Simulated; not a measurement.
# C4Rb4Pd2, a composed functional: a self-consistent calculation at fixed positions

Program: an electronic-structure code (development build), plane waves with its own PAW datasets. The cell is strained, with displaced atoms. It was generated, and needn't be a real material.

## Input

Lengths are in Å, energies in eV and positions fractional. Keys for the starting density, mixing and convergence are left out.

```yaml
crystal:
  lattice:
    - [2.656983, 4.614648, 0.017211]
    - [-2.638867, 4.60419, -0.008525]
    - [0.050807, 0.009899, 10.390348]
  atoms:
    - { symbol: C, position: [0.002198, 0.989718, 0.189455] }
    - { symbol: C, position: [0.003132, 0.992794, 0.685623] }
    - { symbol: C, position: [0.005492, 0.991181, 0.316516] }
    - { symbol: C, position: [0.986902, 0.000603, 0.810579] }
    - { symbol: Rb, position: [0.343803, 0.323942, 0.133688] }
    - { symbol: Rb, position: [0.323084, 0.336567, 0.645942] }
    - { symbol: Rb, position: [0.671913, 0.661616, 0.355411] }
    - { symbol: Rb, position: [0.664729, 0.662873, 0.859556] }
    - { symbol: Pd, position: [0.985043, 0.008536, 0.99677] }
    - { symbol: Pd, position: [0.990131, 0.004118, 0.502302] }
kpoints:
  mp_grid: { grid: [4, 4, 2], shift: [0.5, 0.5, 0.5] }
magnetization:
  spin_polarized: false
scf:
  occupations: { method: fermi_dirac, width: 0.147 }
  lower_state_search: "off"
hamiltonian:
  pseudopotentials: { kind: paw }
  xc: { exchange: { slater: 0.61, rpbe: 0.39 }, correlation: pbe }
basis:
  ecutwfc: 420
```

## Result

- Free energy: -27445.5082 eV per cell, -2744.5508 eV per atom (its zero depends on the PAW datasets)
- Energy extrapolated to zero smearing: -27445.5061 eV per cell
- Valence electrons: 88
- k-points at the start of the run: 16
- Spin: not polarised

Electrons near each atom are the smooth valence density's integral over a sphere (radii in Å: C 1.06, Rb 1.40, Pd 1.40). The spheres may overlap, only waves up to 11 Å⁻¹ are summed, and the values aren't ionic charges.

| Atom | Electrons |
|---|---|
| C 1 | 4.11 |
| C 2 | 4.24 |
| C 3 | 4.17 |
| C 4 | 4.22 |
| Rb 5 | 7.47 |
| Rb 6 | 7.47 |
| Rb 7 | 7.47 |
| Rb 8 | 7.47 |
| Pd 9 | 17.62 |
| Pd 10 | 17.72 |

Long-wave Fourier components of the smooth valence density, as its integral over the cell times exp(-iG·r), in electrons:

| h k l | d, Å | Re | Im |
|---|---|---|---|
| 0 0 1 | 10.390 | 0.43 | 0.90 |
| 0 0 2 | 5.195 | 16.1 | 0.19 |
| 1 1 0 | 4.609 | 30.4 | 1.49 |
| 1 0 0 | 4.600 | 30.5 | 2.46 |
| 0 1 0 | 4.584 | 30.3 | -0.94 |
| 1 0 1 | 4.221 | -0.62 | 1.31 |
| 1 1 1 | 4.216 | -0.37 | 0.75 |
| 1 1 -1 | 4.210 | 0.12 | 0.01 |
| 0 1 -1 | 4.206 | -0.52 | -0.95 |
| 1 0 -1 | 4.191 | -1.35 | -0.16 |
| 0 1 1 | 4.183 | 0.26 | -0.62 |
| 0 0 3 | 3.463 | 0.89 | 0.61 |
| 1 0 2 | 3.460 | 3.18 | 1.98 |
| 1 1 2 | 3.451 | 36.8 | 1.50 |

This state isn't known to be the ground state.
